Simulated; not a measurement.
# ZnS4, r2SCAN: a self-consistent calculation at fixed positions

Program: an electronic-structure code (development build), plane waves with its own PAW datasets. The system is an isolated atom, molecule or cluster in a periodic box.

## Input

Lengths are in Å, energies in eV and positions fractional. Keys for the starting density, mixing and convergence are left out.

```yaml
crystal:
  lattice:
    - [13.944308, 0.0, 0.0]
    - [0.0, 13.944308, 0.0]
    - [0.0, 0.0, 13.944308]
  atoms:
    - { symbol: Zn, position: [0.5, 0.5, 0.5] }
    - { symbol: S, position: [0.631880314, 0.5, 0.5] }
    - { symbol: S, position: [0.5, 0.631880314, 0.5] }
    - { symbol: S, position: [0.368119686, 0.5, 0.5] }
    - { symbol: S, position: [0.5, 0.368119686, 0.5] }
kpoints:
  mp_grid: { grid: [1, 1, 1], shift: [0.0, 0.0, 0.0] }
magnetization:
  spin_polarized: false
scf:
  occupations: { method: fermi_dirac }
  lower_state_search: "off"
hamiltonian:
  pseudopotentials: { kind: paw }
  xc: r2scan
basis:
  ecutwfc: 500
```

## Result

- Free energy: -6938.5386 eV per cell, -1387.7077 eV per atom (its zero depends on the PAW datasets)
- Energy extrapolated to zero smearing: -6938.3486 eV per cell
- Valence electrons: 36
- k-points at the start of the run: 1
- Spin: not polarised

Electrons near each atom are the smooth valence density's integral over a sphere (radii in Å: Zn 1.40, S 1.32). The spheres may overlap, only waves up to 11 Å⁻¹ are summed, and the values aren't ionic charges.

| Atom | Electrons |
|---|---|
| Zn 1 | 14.16 |
| S 2 | 5.47 |
| S 3 | 5.47 |
| S 4 | 5.47 |
| S 5 | 5.47 |

Long-wave Fourier components of the smooth valence density, as its integral over the cell times exp(-iG·r), in electrons:

| h k l | d, Å | Re | Im |
|---|---|---|---|
| 0 0 1 | 13.944 | -34.7 | 0.00 |
| 0 1 0 | 13.944 | -31.0 | 0.00 |
| 1 0 0 | 13.944 | -31.0 | 0.00 |
| 0 1 1 | 9.860 | 30.0 | 0.00 |
| 0 1 -1 | 9.860 | 30.0 | 0.00 |
| 1 0 1 | 9.860 | 30.0 | 0.00 |
| 1 0 -1 | 9.860 | 30.0 | 0.00 |
| 1 1 0 | 9.860 | 26.4 | 0.00 |
| 1 -1 0 | 9.860 | 26.4 | 0.00 |
| 1 1 1 | 8.051 | -25.6 | 0.00 |
| 1 1 -1 | 8.051 | -25.6 | 0.00 |
| 1 -1 1 | 8.051 | -25.6 | 0.00 |
| 1 -1 -1 | 8.051 | -25.6 | 0.00 |
| 0 0 2 | 6.972 | 31.4 | 0.00 |

This state isn't known to be the ground state.
